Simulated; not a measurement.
# C6Al4Zr3, PBE: a self-consistent calculation at fixed positions

Program: an electronic-structure code (development build), plane waves with its own PAW datasets. The cell is strained, with displaced atoms. It was generated, and needn't be a real material.

## Input

Lengths are in Å, energies in eV and positions fractional. Keys for the starting density, mixing and convergence are left out.

```yaml
crystal:
  lattice:
    - [1.602196, 2.833703, 0.025356]
    - [-1.686605, 2.882437, -0.002793]
    - [0.166638, -1.841287, 16.238917]
  atoms:
    - { symbol: C, position: [0.012116, 0.9886, 0.996132] }
    - { symbol: Al, position: [0.512734, 0.541593, 0.609329] }
    - { symbol: C, position: [0.351695, 0.401548, 0.159984] }
    - { symbol: Zr, position: [0.930518, 0.908447, 0.75338] }
    - { symbol: C, position: [0.212832, 0.205724, 0.65713] }
    - { symbol: Al, position: [0.423876, 0.458559, 0.340729] }
    - { symbol: C, position: [0.608539, 0.609988, 0.827834] }
    - { symbol: C, position: [0.504834, 0.49296, 0.493855] }
    - { symbol: Al, position: [0.054391, 0.090186, 0.221288] }
    - { symbol: C, position: [0.141727, 0.088744, 0.341375] }
    - { symbol: Al, position: [0.146526, 0.156437, 0.462299] }
    - { symbol: Zr, position: [0.339, 0.294352, 0.914179] }
    - { symbol: Zr, position: [0.691628, 0.693841, 0.081119] }
kpoints:
  mp_grid: { grid: [6, 6, 2], shift: [0.0, 0.5, 0.5] }
magnetization:
  spin_polarized: false
scf:
  occupations: { method: fermi_dirac }
  lower_state_search: "off"
hamiltonian:
  pseudopotentials: { kind: paw }
  xc: pbe
basis:
  ecutwfc: 420
```

## Result

- Free energy: -16211.5416 eV per cell, -1247.0417 eV per atom (its zero depends on the PAW datasets)
- Energy extrapolated to zero smearing: -16211.4945 eV per cell
- Valence electrons: 72
- k-points at the start of the run: 36
- Spin: not polarised

Electrons near each atom are the smooth valence density's integral over a sphere (radii in Å: C 1.06, Al 1.40, Zr 1.40). The spheres may overlap, only waves up to 11 Å⁻¹ are summed, and the values aren't ionic charges.

| Atom | Electrons |
|---|---|
| C 1 | 3.86 |
| Al 2 | 2.99 |
| C 3 | 3.93 |
| Zr 4 | 10.34 |
| C 5 | 3.88 |
| Al 6 | 3.24 |
| C 7 | 3.92 |
| C 8 | 4.06 |
| Al 9 | 2.80 |
| C 10 | 4.27 |
| Al 11 | 3.17 |
| Zr 12 | 10.34 |
| Zr 13 | 10.38 |

Long-wave Fourier components of the smooth valence density, as its integral over the cell times exp(-iG·r), in electrons:

| h k l | d, Å | Re | Im |
|---|---|---|---|
| 0 0 1 | 16.244 | 14.1 | 8.00 |
| 0 0 2 | 8.122 | 0.21 | 1.03 |
| 0 0 3 | 5.415 | -0.37 | -8.53 |
| 0 0 4 | 4.061 | -1.50 | -0.58 |
| 0 0 5 | 3.249 | -8.76 | 5.40 |
| 0 1 0 | 2.880 | -0.07 | -1.08 |
| 0 1 -1 | 2.870 | -1.33 | -0.98 |
| 1 1 -1 | 2.851 | -0.16 | 1.61 |
| 1 1 0 | 2.840 | -0.69 | 1.12 |
| 1 0 0 | 2.812 | -1.26 | -2.45 |
| 0 1 1 | 2.802 | -1.00 | 5.84 |
| 1 0 -1 | 2.789 | -1.52 | -0.45 |
| 1 1 -2 | 2.776 | -0.04 | -5.86 |
| 0 1 -2 | 2.776 | -11.4 | -3.50 |

This state isn't known to be the ground state.
